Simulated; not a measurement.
# P2Sr2Ag2, r2SCAN: a self-consistent calculation at fixed positions

Program: an electronic-structure code (development build), plane waves with its own PAW datasets. The cell is a known structure type with other elements put in, at an estimated volume, with no exact symmetry. It was generated, and needn't be a real material.

## Input

Lengths are in Å, energies in eV and positions fractional. Keys for the starting density, mixing and convergence are left out.

```yaml
crystal:
  lattice:
    - [4.4010291, -0.03843144, -0.12775336]
    - [-2.23379674, 3.78172914, -0.03738611]
    - [-0.23847, -0.21826237, 8.34863753]
  atoms:
    - { symbol: P, position: [0.3739, 0.684876, 0.237432] }
    - { symbol: P, position: [0.64667, 0.373185, 0.747188] }
    - { symbol: Sr, position: [0.012783, 0.977931, 0.023045] }
    - { symbol: Sr, position: [0.991937, 0.035164, 0.488186] }
    - { symbol: Ag, position: [0.358216, 0.696128, 0.734729] }
    - { symbol: Ag, position: [0.594707, 0.326478, 0.236657] }
kpoints:
  mp_grid: { grid: [5, 5, 2], shift: [0.5, 0.5, 0.0] }
magnetization:
  spin_polarized: false
scf:
  occupations: { method: fermi_dirac }
  lower_state_search: "off"
hamiltonian:
  pseudopotentials: { kind: paw }
  xc: r2scan
basis:
  ecutwfc: 500
```

## Result

- Free energy: -23840.6857 eV per cell, -3973.4476 eV per atom (its zero depends on the PAW datasets)
- Energy extrapolated to zero smearing: -23840.6798 eV per cell
- Valence electrons: 68
- k-points at the start of the run: 26
- Spin: not polarised

Electrons near each atom are the smooth valence density's integral over a sphere (radii in Å: P 1.39, Sr 1.40, Ag 1.40). The spheres may overlap, only waves up to 11 Å⁻¹ are summed, and the values aren't ionic charges.

| Atom | Electrons |
|---|---|
| P 1 | 4.80 |
| P 2 | 4.57 |
| Sr 3 | 8.09 |
| Sr 4 | 8.04 |
| Ag 5 | 18.25 |
| Ag 6 | 18.40 |

Long-wave Fourier components of the smooth valence density, as the integral over the cell of the density times exp(-iG·r), in electrons:

| h k l | d, Å | Re | Im |
|---|---|---|---|
| 0 0 1 | 8.329 | 0.00 | -1.85 |
| 0 0 2 | 4.165 | -23.7 | -6.94 |
| 1 -1 0 | 3.827 | 0.68 | -1.91 |
| 1 0 0 | 3.761 | -13.1 | -3.13 |
| 0 1 0 | 3.758 | -3.10 | 0.95 |
| 1 0 -1 | 3.531 | -15.1 | -1.02 |
| 1 -1 -1 | 3.509 | 21.5 | 1.58 |
| 0 1 -1 | 3.497 | 21.2 | -0.03 |
| 1 -1 1 | 3.447 | -20.3 | -10.9 |
| 0 1 1 | 3.358 | -21.1 | -0.24 |
| 1 0 1 | 3.333 | 14.3 | 2.61 |
| 1 0 -2 | 2.905 | 29.4 | -0.44 |
| 0 1 -2 | 2.868 | 18.8 | -2.60 |
| 1 -1 -2 | 2.851 | 16.9 | 1.10 |

This state isn't known to be the ground state.
